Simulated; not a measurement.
# N2Sm2, PBE: a self-consistent calculation at fixed positions

Program: an electronic-structure code (development build), plane waves with its own PAW datasets. The cell is disordered. It was generated, and needn't be a real material.

## Input

Lengths are in Å, energies in eV and positions fractional. Keys for the starting density, mixing and convergence are left out.

```yaml
crystal:
  lattice:
    - [3.681716, -1.029709, 0.429043]
    - [-0.233336, 4.091814, -0.417642]
    - [-0.880715, 0.358325, 4.740462]
  atoms:
    - { symbol: "N", position: [0.172895, 0.267581, 0.275836] }
    - { symbol: "N", position: [0.017871, 0.740843, 0.568936] }
    - { symbol: Sm, position: [0.826434, 0.690865, 0.06832] }
    - { symbol: Sm, position: [0.654669, 0.128944, 0.566711] }
kpoints:
  mp_grid: { grid: [5, 5, 4], shift: [0.5, 0.0, 0.5] }
magnetization:
  spin_polarized: false
scf:
  occupations: { method: fermi_dirac }
  lower_state_search: "off"
hamiltonian:
  pseudopotentials: { kind: paw }
  xc: pbe
basis:
  ecutwfc: 420
```

## Result

- Free energy: -17250.4471 eV per cell, -4312.6118 eV per atom (its zero depends on the PAW datasets)
- Energy extrapolated to zero smearing: -17249.7944 eV per cell
- Valence electrons: 42
- k-points at the start of the run: 50
- Spin: not polarised

Electrons near each atom are the smooth valence density's integral over a sphere (radii in Å: N 1.02, Sm 1.40). The spheres may overlap, only waves up to 11 Å⁻¹ are summed, and the values aren't ionic charges.

| Atom | Electrons |
|---|---|
| N 1 | 4.61 |
| N 2 | 4.70 |
| Sm 3 | 13.78 |
| Sm 4 | 13.85 |

Long-wave Fourier components of the smooth valence density, as the integral over the cell of the density times exp(-iG·r), in electrons:

| h k l | d, Å | Re | Im |
|---|---|---|---|
| 0 0 1 | 4.812 | -4.85 | -2.64 |
| 0 1 0 | 3.883 | 2.80 | 2.24 |
| 1 0 0 | 3.613 | 4.81 | 13.5 |
| 1 -1 0 | 3.239 | -0.58 | -7.13 |
| 0 1 -1 | 3.093 | -9.38 | 6.62 |
| 1 0 -1 | 3.031 | 7.40 | 5.10 |
| 0 1 1 | 2.956 | -6.96 | 14.3 |
| 1 0 1 | 2.765 | 1.96 | -2.25 |
| 1 -1 -1 | 2.747 | 11.9 | 4.17 |
| 1 -1 1 | 2.631 | 11.5 | -11.7 |
| 0 0 2 | 2.406 | 8.13 | -11.5 |
| 1 1 0 | 2.291 | -7.19 | 8.44 |
| 1 1 -1 | 2.143 | -2.29 | -11.4 |
| 1 0 -2 | 2.097 | -7.56 | 8.80 |

This state isn't known to be the ground state. Spin polarisation was switched off, and a magnetic state may lie much lower.
